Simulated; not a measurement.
# Sr4Mg7Zn, a composed functional: a self-consistent calculation at fixed positions

Program: an electronic-structure code (development build), plane waves with its own PAW datasets. The cell is a crystal's, with a point defect. It was generated, and needn't be a real material.

## Input

Lengths are in Å, energies in eV and positions fractional. Keys for the starting density, mixing and convergence are left out.

```yaml
crystal:
  lattice:
    - [6.34155, -0.050196, 0.026678]
    - [-3.214246, 5.621113, -0.042763]
    - [0.043003, -0.054766, 10.399513]
  atoms:
    - { symbol: Sr, position: [0.298898, 0.666863, 0.070587] }
    - { symbol: Sr, position: [0.696952, 0.342988, 0.551051] }
    - { symbol: Sr, position: [0.331225, 0.637718, 0.448235] }
    - { symbol: Sr, position: [0.691509, 0.248984, 0.929767] }
    - { symbol: Mg, position: [0.972721, 0.023444, 0.028936] }
    - { symbol: Mg, position: [0.001298, 0.007311, 0.540001] }
    - { symbol: Mg, position: [0.872242, 0.7521, 0.245843] }
    - { symbol: Mg, position: [0.15341, 0.832598, 0.729768] }
    - { symbol: Zn, position: [0.348106, 0.163198, 0.249377] }
    - { symbol: Mg, position: [0.12344, 0.26112, 0.739913] }
    - { symbol: Mg, position: [0.799419, 0.123214, 0.259899] }
    - { symbol: Mg, position: [0.661191, 0.754489, 0.786865] }
kpoints:
  mp_grid: { grid: [4, 3, 2], shift: [0.0, 0.0, 0.5] }
magnetization:
  spin_polarized: false
scf:
  occupations: { method: fermi_dirac }
  lower_state_search: "off"
hamiltonian:
  pseudopotentials: { kind: paw }
  xc: { exchange: r2scan, correlation: pbesol }
basis:
  ecutwfc: 500
```

## Result

- Free energy: -31075.0781 eV per cell, -2589.5898 eV per atom (its zero depends on the PAW datasets)
- Energy extrapolated to zero smearing: -31074.9810 eV per cell
- Valence electrons: 122
- k-points at the start of the run: 12
- Spin: not polarised

Electrons near each atom are the smooth valence density's integral over a sphere (radii in Å: Sr 1.40, Mg 1.40, Zn 1.40). The spheres may overlap, only waves up to 11 Å⁻¹ are summed, and the values aren't ionic charges.

| Atom | Electrons |
|---|---|
| Sr 1 | 8.00 |
| Sr 2 | 8.00 |
| Sr 3 | 7.99 |
| Sr 4 | 8.03 |
| Mg 5 | 8.94 |
| Mg 6 | 8.94 |
| Mg 7 | 8.87 |
| Mg 8 | 8.87 |
| Zn 9 | 10.98 |
| Mg 10 | 8.93 |
| Mg 11 | 8.88 |
| Mg 12 | 8.83 |

Long-wave Fourier components of the smooth valence density, as its integral over the cell times exp(-iG·r), in electrons:

| h k l | d, Å | Re | Im |
|---|---|---|---|
| 0 0 1 | 10.399 | -0.59 | -1.71 |
| 0 1 0 | 5.595 | 20.8 | -2.13 |
| 1 -1 0 | 5.554 | 13.9 | 2.79 |
| 1 0 0 | 5.480 | 15.7 | 1.90 |
| 0 0 2 | 5.199 | -16.0 | -6.12 |
| 0 1 -1 | 4.949 | 8.55 | 6.38 |
| 1 -1 1 | 4.925 | -5.60 | 6.50 |
| 0 1 1 | 4.906 | -0.26 | -4.48 |
| 1 -1 -1 | 4.874 | 1.70 | 3.26 |
| 1 0 1 | 4.852 | 1.36 | 8.27 |
| 1 0 -1 | 4.844 | -3.10 | -1.38 |
| 0 1 -2 | 3.829 | -7.71 | 2.45 |
| 1 -1 2 | 3.819 | -14.5 | 4.52 |
| 0 1 2 | 3.789 | -6.73 | -7.16 |

This state isn't known to be the ground state.
